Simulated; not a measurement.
# NW2, BLYP: a self-consistent calculation at fixed positions

Program: an electronic-structure code (development build), plane waves with its own PAW datasets. The system is an isolated atom, molecule or cluster in a periodic box.

## Input

Lengths are in Å, energies in eV and positions fractional. Keys for the starting density, mixing and convergence are left out.

```yaml
crystal:
  lattice:
    - [12.706212, 0.0, 0.0]
    - [0.0, 12.706212, 0.0]
    - [0.0, 0.0, 12.706212]
  atoms:
    - { symbol: "N", position: [0.5, 0.5, 0.5] }
    - { symbol: W, position: [0.5, 0.5, 0.662804584] }
    - { symbol: W, position: [0.337195416, 0.5, 0.5] }
kpoints:
  mp_grid: { grid: [1, 1, 1], shift: [0.0, 0.0, 0.0] }
magnetization:
  spin_polarized: false
scf:
  occupations: { method: fermi_dirac }
  lower_state_search: "off"
hamiltonian:
  pseudopotentials: { kind: paw }
  xc: blyp
basis:
  ecutwfc: 420
```

## Result

- Free energy: -21190.9990 eV per cell, -7063.6663 eV per atom (its zero depends on the PAW datasets)
- Energy extrapolated to zero smearing: -21190.7906 eV per cell
- Valence electrons: 33
- k-points at the start of the run: 1
- Spin: not polarised

Electrons near each atom are the smooth valence density's integral over a sphere (radii in Å: N 1.02, W 1.40). The spheres may overlap, only waves up to 11 Å⁻¹ are summed, and the values aren't ionic charges.

| Atom | Electrons |
|---|---|
| N 1 | 4.61 |
| W 2 | 11.97 |
| W 3 | 11.97 |

Long-wave Fourier components of the smooth valence density, as its integral over the cell times exp(-iG·r), in electrons:

| h k l | d, Å | Re | Im |
|---|---|---|---|
| 0 0 1 | 12.706 | -25.4 | 11.4 |
| 0 1 0 | 12.706 | -31.6 | 0.00 |
| 1 0 0 | 12.706 | -25.4 | -11.4 |
| 0 1 1 | 8.985 | 24.3 | -10.9 |
| 0 1 -1 | 8.985 | 24.3 | 10.9 |
| 1 0 1 | 8.985 | 18.5 | 0.00 |
| 1 0 -1 | 8.985 | 18.2 | 21.7 |
| 1 1 0 | 8.985 | 24.3 | 10.9 |
| 1 -1 0 | 8.985 | 24.3 | 10.9 |
| 1 1 1 | 7.336 | -17.8 | 0.00 |
| 1 1 -1 | 7.336 | -17.5 | -20.7 |
| 1 -1 1 | 7.336 | -17.8 | 0.00 |
| 1 -1 -1 | 7.336 | -17.5 | -20.7 |
| 0 0 2 | 6.353 | 11.1 | -10.7 |

This state isn't known to be the ground state.
